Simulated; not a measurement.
# Mo2Al2B2, a composed functional: a self-consistent calculation at fixed positions

Program: an electronic-structure code (development build), plane waves with its own PAW datasets. The cell matches entry 1528606 of the Crystallography Open Database, at 0.962 times its volume per atom.

## Input

Lengths are in Å, energies in eV and positions fractional. Keys for the starting density, mixing and convergence are left out.

```yaml
crystal:
  lattice:
    - [1.58552349, 6.90334557, 0.0]
    - [1.58552349, -6.90334557, 0.0]
    - [0.0, 0.0, -3.06244948]
  atoms:
    - { symbol: Mo, position: [0.0891, 0.9109, 0.75] }
    - { symbol: Mo, position: [0.9109, 0.0891, 0.25] }
    - { symbol: Al, position: [0.304, 0.696, 0.75] }
    - { symbol: Al, position: [0.696, 0.304, 0.25] }
    - { symbol: B, position: [0.465, 0.535, 0.75] }
    - { symbol: B, position: [0.535, 0.465, 0.25] }
kpoints:
  mp_grid: { grid: [6, 6, 6], shift: [0.0, 0.0, 0.0] }
magnetization:
  spin_polarized: false
scf:
  occupations: { method: gaussian, width: 0.0125 }
  lower_state_search: "off"
hamiltonian:
  pseudopotentials: { kind: paw }
  xc: { exchange: r2scan, correlation: pbesol }
basis:
  ecutwfc: 500
```

## Result

- Free energy: -11351.2900 eV per cell, -1891.8817 eV per atom (its zero depends on the PAW datasets)
- Energy extrapolated to zero smearing: -11351.2898 eV per cell
- Valence electrons: 40
- k-points at the start of the run: 52
- Spin: not polarised

Electrons near each atom are the smooth valence density's integral over a sphere (radii in Å: Mo 1.40, Al 1.40, B 1.15). The spheres may overlap, only waves up to 11 Å⁻¹ are summed, and the values aren't ionic charges.

| Atom | Electrons |
|---|---|
| Mo 1 | 13.11 |
| Mo 2 | 13.11 |
| Al 3 | 2.63 |
| Al 4 | 2.63 |
| B 5 | 3.41 |
| B 6 | 3.41 |

Long-wave Fourier components of the smooth valence density, as its integral over the cell times exp(-iG·r), in electrons:

| h k l | d, Å | Re | Im |
|---|---|---|---|
| 1 -1 0 | 6.903 | 12.0 | 0.00 |
| 2 -2 0 | 3.452 | -8.52 | 0.00 |
| 0 1 0 | 3.091 | 10.3 | 0.00 |
| 1 0 0 | 3.091 | 10.3 | 0.00 |
| 1 -1 1 | 2.799 | 11.4 | 0.00 |
| 1 -1 -1 | 2.799 | -11.4 | 0.00 |
| 1 -2 0 | 2.611 | -2.82 | 0.00 |
| 2 -1 0 | 2.611 | -2.82 | 0.00 |
| 3 -3 0 | 2.301 | -10.2 | 0.00 |
| 2 -2 1 | 2.291 | 7.22 | 0.00 |
| 2 -2 -1 | 2.291 | -7.22 | 0.00 |
| 0 1 1 | 2.175 | -5.54 | 0.00 |
| 0 1 -1 | 2.175 | 5.54 | 0.00 |
| 1 0 1 | 2.175 | 5.54 | 0.00 |

This state isn't known to be the ground state.
